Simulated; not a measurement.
# Na2N4P2, BLYP: a self-consistent calculation at fixed positions

Program: an electronic-structure code (development build), plane waves with its own PAW datasets. The cell matches entry 1537232 of the Crystallography Open Database, at 1.002 times its volume per atom.

## Input

Lengths are in Å, energies in eV and positions fractional. Keys for the starting density, mixing and convergence are left out.

```yaml
crystal:
  lattice:
    - [-2.488141, 2.488141, 3.490934]
    - [2.488141, -2.488141, 3.490934]
    - [2.488141, 2.488141, -3.490934]
  atoms:
    - { symbol: Na, position: [0.5, 0.5, 0.0] }
    - { symbol: Na, position: [0.25, 0.75, 0.5] }
    - { symbol: "N", position: [0.375, 0.2489, 0.3739] }
    - { symbol: "N", position: [0.7511, 0.125, 0.1261] }
    - { symbol: "N", position: [0.875, 0.0011, 0.6261] }
    - { symbol: "N", position: [0.9989, 0.625, 0.8739] }
    - { symbol: P, position: [0.0, 0.0, 0.0] }
    - { symbol: P, position: [0.75, 0.25, 0.5] }
kpoints:
  mp_grid: { grid: [5, 5, 5], shift: [0.0, 0.0, 0.0] }
magnetization:
  spin_polarized: false
scf:
  occupations: { method: fermi_dirac }
  lower_state_search: "off"
hamiltonian:
  pseudopotentials: { kind: paw }
  xc: blyp
basis:
  ecutwfc: 420
```

## Result

- Free energy: -6044.4354 eV per cell, -755.5544 eV per atom (its zero depends on the PAW datasets)
- Energy extrapolated to zero smearing: -6044.4354 eV per cell
- Valence electrons: 48
- k-points at the start of the run: 18
- Spin: not polarised

Electrons near each atom are the smooth valence density's integral over a sphere (radii in Å: Na 1.40, N 1.02, P 1.39). The spheres may overlap, only waves up to 11 Å⁻¹ are summed, and the values aren't ionic charges.

| Atom | Electrons |
|---|---|
| Na 1 | 8.47 |
| Na 2 | 8.47 |
| N 3 | 5.37 |
| N 4 | 5.37 |
| N 5 | 5.37 |
| N 6 | 5.37 |
| P 7 | 7.68 |
| P 8 | 7.68 |

Long-wave Fourier components of the smooth valence density, as its integral over the cell times exp(-iG·r), in electrons:

| h k l | d, Å | Re | Im |
|---|---|---|---|
| 0 1 0 | 4.052 | -0.62 | 0.62 |
| 0 1 -1 | 4.052 | -0.62 | -0.62 |
| 1 0 0 | 4.052 | -0.62 | -0.62 |
| 1 0 -1 | 4.052 | -0.62 | 0.62 |
| 1 -1 1 | 2.488 | 8.17 | 0.00 |
| 1 -1 -1 | 2.488 | 8.17 | 0.00 |
| 0 2 -1 | 2.478 | 14.0 | -8.44 |
| 1 1 0 | 2.478 | 14.0 | 8.44 |
| 1 1 -2 | 2.478 | 14.0 | 8.44 |
| 2 0 -1 | 2.478 | 14.0 | -8.44 |
| 2 -1 -1 | 2.120 | -4.06 | -10.8 |
| 0 1 1 | 2.120 | -10.8 | -4.06 |
| 0 1 -2 | 2.120 | -4.06 | 10.8 |
| 1 0 1 | 2.120 | -4.06 | 10.8 |

This state isn't known to be the ground state.
